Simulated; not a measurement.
# Zr3In, r2SCAN: a self-consistent calculation at fixed positions

Program: an electronic-structure code (development build), plane waves with its own PAW datasets. The cell is a slab in vacuum. It was generated, and needn't be a real material.

## Input

Lengths are in Å, energies in eV and positions fractional. Keys for the starting density, mixing and convergence are left out.

```yaml
crystal:
  lattice:
    - [4.460856, 0.0, 0.0]
    - [0.062643, 4.381572, 0.0]
    - [0.0, 0.0, 19.0879562]
  atoms:
    - { symbol: Zr, position: [0.541149, 0.465804, 0.55469303] }
    - { symbol: Zr, position: [0.998494, 0.517747, 0.44932635] }
    - { symbol: Zr, position: [0.522039, 0.962835, 0.44530697] }
    - { symbol: In, position: [0.862141, 0.991146, 0.54685674] }
kpoints:
  mp_grid: { grid: [4, 4, 1], shift: [0.5, 0.5, 0.0] }
magnetization:
  spin_polarized: false
scf:
  occupations: { method: fermi_dirac, width: 0.0162 }
  lower_state_search: "off"
hamiltonian:
  pseudopotentials: { kind: paw }
  xc: r2scan
efield:
  axis: 3
  dipole_correction: true
basis:
  ecutwfc: 500
```

## Result

- Free energy: -18191.6868 eV per cell, -4547.9217 eV per atom (its zero depends on the PAW datasets)
- Energy extrapolated to zero smearing: -18191.6822 eV per cell
- Valence electrons: 49
- k-points at the start of the run: 8
- Spin: not polarised

Electrons near each atom are the smooth valence density's integral over a sphere (radii in Å: Zr 1.40, In 1.40). The spheres may overlap, only waves up to 11 Å⁻¹ are summed, and the values aren't ionic charges.

| Atom | Electrons |
|---|---|
| Zr 1 | 10.18 |
| Zr 2 | 10.09 |
| Zr 3 | 10.19 |
| In 4 | 11.97 |

Long-wave Fourier components of the smooth valence density, as its integral over the cell times exp(-iG·r), in electrons:

| h k l | d, Å | Re | Im |
|---|---|---|---|
| 0 0 1 | 19.088 | -45.5 | 0.02 |
| 0 0 2 | 9.544 | 36.2 | -0.24 |
| 0 0 3 | 6.363 | -23.6 | 0.65 |
| 0 0 4 | 4.772 | 10.5 | -1.11 |
| 1 0 0 | 4.460 | -1.50 | 11.1 |
| 0 1 0 | 4.382 | 1.62 | 1.65 |
| 1 0 1 | 4.343 | -1.20 | -11.0 |
| 1 0 -1 | 4.343 | 3.72 | -9.84 |
| 0 1 1 | 4.271 | -0.20 | -1.46 |
| 0 1 -1 | 4.271 | -2.93 | -1.62 |
| 1 0 2 | 4.041 | 3.91 | 9.56 |
| 1 0 -2 | 4.041 | -5.12 | 7.48 |
| 0 1 2 | 3.982 | -1.00 | 0.96 |
| 0 1 -2 | 3.982 | 3.85 | 1.50 |

This state isn't known to be the ground state.
